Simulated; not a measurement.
# Li2Cl2O6, a composed functional: a self-consistent calculation at fixed positions

Program: an electronic-structure code (development build), plane waves with its own PAW datasets. The cell is a known structure type with other elements put in, at an estimated volume. It was generated, and needn't be a real material.

## Input

Lengths are in Å, energies in eV and positions fractional. Keys for the starting density, mixing and convergence are left out.

```yaml
crystal:
  lattice:
    - [2.11118, -4.736234, 0.0]
    - [0.0, 2.838645, -4.339484]
    - [6.368232, 0.0, 0.0]
  atoms:
    - { symbol: Li, position: [0.0, 0.0, 0.0] }
    - { symbol: Li, position: [0.0, 0.5, 0.5] }
    - { symbol: Cl, position: [0.5, 0.75, 0.75] }
    - { symbol: Cl, position: [0.5, 0.25, 0.25] }
    - { symbol: O, position: [0.986, 0.75, 0.75] }
    - { symbol: O, position: [0.5, 0.236, 0.75] }
    - { symbol: O, position: [0.014, 0.264, 0.75] }
    - { symbol: O, position: [0.014, 0.25, 0.25] }
    - { symbol: O, position: [0.5, 0.764, 0.25] }
    - { symbol: O, position: [0.986, 0.736, 0.25] }
kpoints:
  mp_grid: { grid: [5, 4, 3], shift: [0.5, 0.0, 0.0] }
magnetization:
  spin_polarized: false
scf:
  occupations: { method: fermi_dirac }
  lower_state_search: "off"
hamiltonian:
  pseudopotentials: { kind: paw }
  xc: { exchange: r2scan, correlation: pbesol }
basis:
  ecutwfc: 500
```

## Result

- Free energy: -5976.5325 eV per cell, -597.6533 eV per atom (its zero depends on the PAW datasets)
- Energy extrapolated to zero smearing: -5976.3373 eV per cell
- Valence electrons: 56
- k-points at the start of the run: 31
- Spin: not polarised

Electrons near each atom are the smooth valence density's integral over a sphere (radii in Å: Li 1.40, Cl 1.28, O 0.95). The spheres may overlap, only waves up to 11 Å⁻¹ are summed, and the values aren't ionic charges.

| Atom | Electrons |
|---|---|
| Li 1 | 3.50 |
| Li 2 | 3.50 |
| Cl 3 | 5.74 |
| Cl 4 | 5.74 |
| O 5 | 5.21 |
| O 6 | 5.21 |
| O 7 | 5.21 |
| O 8 | 5.21 |
| O 9 | 5.21 |
| O 10 | 5.21 |

Long-wave Fourier components of the smooth valence density, as its integral over the cell times exp(-iG·r), in electrons:

| h k l | d, Å | Re | Im |
|---|---|---|---|
| 1 0 0 | 3.963 | 5.20 | 0.00 |
| 0 1 1 | 3.963 | 5.19 | 0.00 |
| 1 -1 1 | 3.963 | 5.19 | 0.00 |
| 0 1 -1 | 3.074 | 1.98 | 0.00 |
| 1 0 2 | 3.074 | 1.98 | 0.00 |
| 1 -1 -1 | 3.074 | 1.98 | 0.00 |
| 0 0 2 | 2.810 | -26.1 | 0.00 |
| 1 1 1 | 2.593 | 1.08 | 0.00 |
| 1 -2 0 | 2.593 | 1.09 | 0.00 |
| 2 -1 1 | 2.593 | 1.08 | 0.00 |
| 1 1 0 | 2.354 | -2.51 | 0.00 |
| 1 1 2 | 2.354 | 2.51 | 0.00 |
| 1 -2 1 | 2.354 | 2.50 | 0.00 |
| 1 -2 -1 | 2.354 | -2.50 | 0.00 |

This state isn't known to be the ground state.
